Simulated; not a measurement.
# S6Rb4, BLYP: a self-consistent calculation at fixed positions

Program: an electronic-structure code (development build), plane waves with its own PAW datasets. The cell is strained, with displaced atoms. It was generated, and needn't be a real material.

## Input

Lengths are in Å, energies in eV and positions fractional. Keys for the starting density, mixing and convergence are left out.

```yaml
crystal:
  lattice:
    - [3.797187, 5.122861, -0.032028]
    - [3.830696, -5.147126, 0.012825]
    - [0.019857, 0.033587, -7.910599]
  atoms:
    - { symbol: S, position: [0.027577, 0.339408, 0.15323] }
    - { symbol: S, position: [0.959565, 0.604635, 0.64568] }
    - { symbol: S, position: [0.570725, 0.924294, 0.160963] }
    - { symbol: S, position: [0.391747, 0.036005, 0.667798] }
    - { symbol: Rb, position: [0.563289, 0.4435, 0.310624] }
    - { symbol: Rb, position: [0.434116, 0.580337, 0.819134] }
    - { symbol: Rb, position: [0.094549, 0.900911, 0.031865] }
    - { symbol: Rb, position: [0.894448, 0.117726, 0.49084] }
    - { symbol: S, position: [0.787559, 0.207535, 0.005075] }
    - { symbol: S, position: [0.20849, 0.798843, 0.492816] }
kpoints:
  mp_grid: { grid: [3, 3, 3], shift: [0.5, 0.5, 0.5] }
magnetization:
  spin_polarized: false
scf:
  occupations: { method: fermi_dirac }
  lower_state_search: "off"
hamiltonian:
  pseudopotentials: { kind: paw }
  xc: blyp
basis:
  ecutwfc: 420
```

## Result

- Free energy: -18565.8443 eV per cell, -1856.5844 eV per atom (its zero depends on the PAW datasets)
- Energy extrapolated to zero smearing: -18565.8433 eV per cell
- Valence electrons: 72
- k-points at the start of the run: 14
- Spin: not polarised

Electrons near each atom are the smooth valence density's integral over a sphere (radii in Å: S 1.32, Rb 1.40). The spheres may overlap, only waves up to 11 Å⁻¹ are summed, and the values aren't ionic charges.

| Atom | Electrons |
|---|---|
| S 1 | 5.62 |
| S 2 | 5.38 |
| S 3 | 5.25 |
| S 4 | 5.33 |
| Rb 5 | 7.45 |
| Rb 6 | 7.46 |
| Rb 7 | 7.48 |
| Rb 8 | 7.49 |
| S 9 | 5.55 |
| S 10 | 5.44 |

Long-wave Fourier components of the smooth valence density, as its integral over the cell times exp(-iG·r), in electrons:

| h k l | d, Å | Re | Im |
|---|---|---|---|
| 0 0 1 | 7.910 | 0.21 | -2.56 |
| 0 1 0 | 6.143 | 3.79 | 0.30 |
| 1 0 0 | 6.104 | 2.26 | -0.26 |
| 1 -1 0 | 5.135 | -5.88 | 1.49 |
| 1 0 1 | 4.854 | 5.84 | -0.86 |
| 0 1 -1 | 4.854 | 7.78 | 0.98 |
| 0 1 1 | 4.849 | -6.07 | -1.77 |
| 1 0 -1 | 4.811 | -7.38 | 1.16 |
| 1 -1 1 | 4.324 | 3.83 | 2.04 |
| 1 -1 -1 | 4.290 | -1.01 | 5.46 |
| 0 0 2 | 3.955 | 4.41 | -7.40 |
| 1 1 0 | 3.814 | 15.5 | -4.12 |
| 1 1 1 | 3.442 | -1.20 | -2.91 |
| 1 1 -1 | 3.429 | 2.18 | 1.09 |

This state isn't known to be the ground state.
